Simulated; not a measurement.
# RhF4, a composed functional: a self-consistent calculation at fixed positions

Program: an electronic-structure code (development build), plane waves with its own PAW datasets. The system is an isolated atom, molecule or cluster in a periodic box.

## Input

Lengths are in Å, energies in eV and positions fractional. Keys for the starting density, mixing and convergence are left out.

```yaml
crystal:
  lattice:
    - [9.302716, 0.0, 0.0]
    - [0.0, 9.302716, 0.0]
    - [0.0, 0.0, 9.302716]
  atoms:
    - { symbol: Rh, position: [0.5, 0.5, 0.5], spin: 1 }
    - { symbol: F, position: [0.611781542, 0.611781542, 0.611781542] }
    - { symbol: F, position: [0.611781542, 0.388218458, 0.388218458] }
    - { symbol: F, position: [0.388218458, 0.611781542, 0.388218458] }
    - { symbol: F, position: [0.388218458, 0.388218458, 0.611781542] }
kpoints:
  mp_grid: { grid: [1, 1, 1], shift: [0.0, 0.0, 0.0] }
magnetization:
  spin_polarized: true
scf:
  occupations: { method: fermi_dirac }
hamiltonian:
  pseudopotentials: { kind: paw }
  xc: { exchange: { rpbe: 0.56, b88: 0.44 }, correlation: lyp }
basis:
  ecutwfc: 420
```

## Result

- Free energy: -9650.4834 eV per cell, -1930.0967 eV per atom (its zero depends on the PAW datasets)
- Energy extrapolated to zero smearing: -9650.3857 eV per cell
- Valence electrons: 45
- k-points at the start of the run: 1
- Spin: collinear
- Total spin moment of the cell: about 1.0 μB

Electrons near each atom are the smooth valence density's integral over a sphere (radii in Å: Rh 1.40, F 0.96). The spheres may overlap, only waves up to 11 Å⁻¹ are summed, and the values aren't ionic charges. The spin moments are the program's own, from other spheres that don't overlap.

| Atom | Electrons | Spin moment, μB |
|---|---|---|
| Rh 1 | 17.25 | 0.48 |
| F 2 | 6.68 | 0.07 |
| F 3 | 6.68 | 0.07 |
| F 4 | 6.68 | 0.07 |
| F 5 | 6.68 | 0.07 |

Long-wave Fourier components of the smooth valence density, as its integral over the cell times exp(-iG·r), in electrons:

| h k l | d, Å | Re | Im |
|---|---|---|---|
| 0 0 1 | 9.303 | -36.7 | 0.00 |
| 0 1 0 | 9.303 | -36.7 | 0.00 |
| 1 0 0 | 9.303 | -36.7 | 0.00 |
| 0 1 1 | 6.578 | 30.3 | 0.00 |
| 0 1 -1 | 6.578 | 30.3 | 0.00 |
| 1 0 1 | 6.578 | 30.3 | 0.00 |
| 1 0 -1 | 6.578 | 30.3 | 0.00 |
| 1 1 0 | 6.578 | 30.3 | 0.00 |
| 1 -1 0 | 6.578 | 30.3 | 0.00 |
| 1 1 1 | 5.371 | -25.6 | -7.11 |
| 1 1 -1 | 5.371 | -25.6 | 7.11 |
| 1 -1 1 | 5.371 | -25.6 | 7.11 |
| 1 -1 -1 | 5.371 | -25.6 | -7.11 |
| 0 0 2 | 4.651 | 17.5 | 0.00 |

This state isn't known to be the ground state.
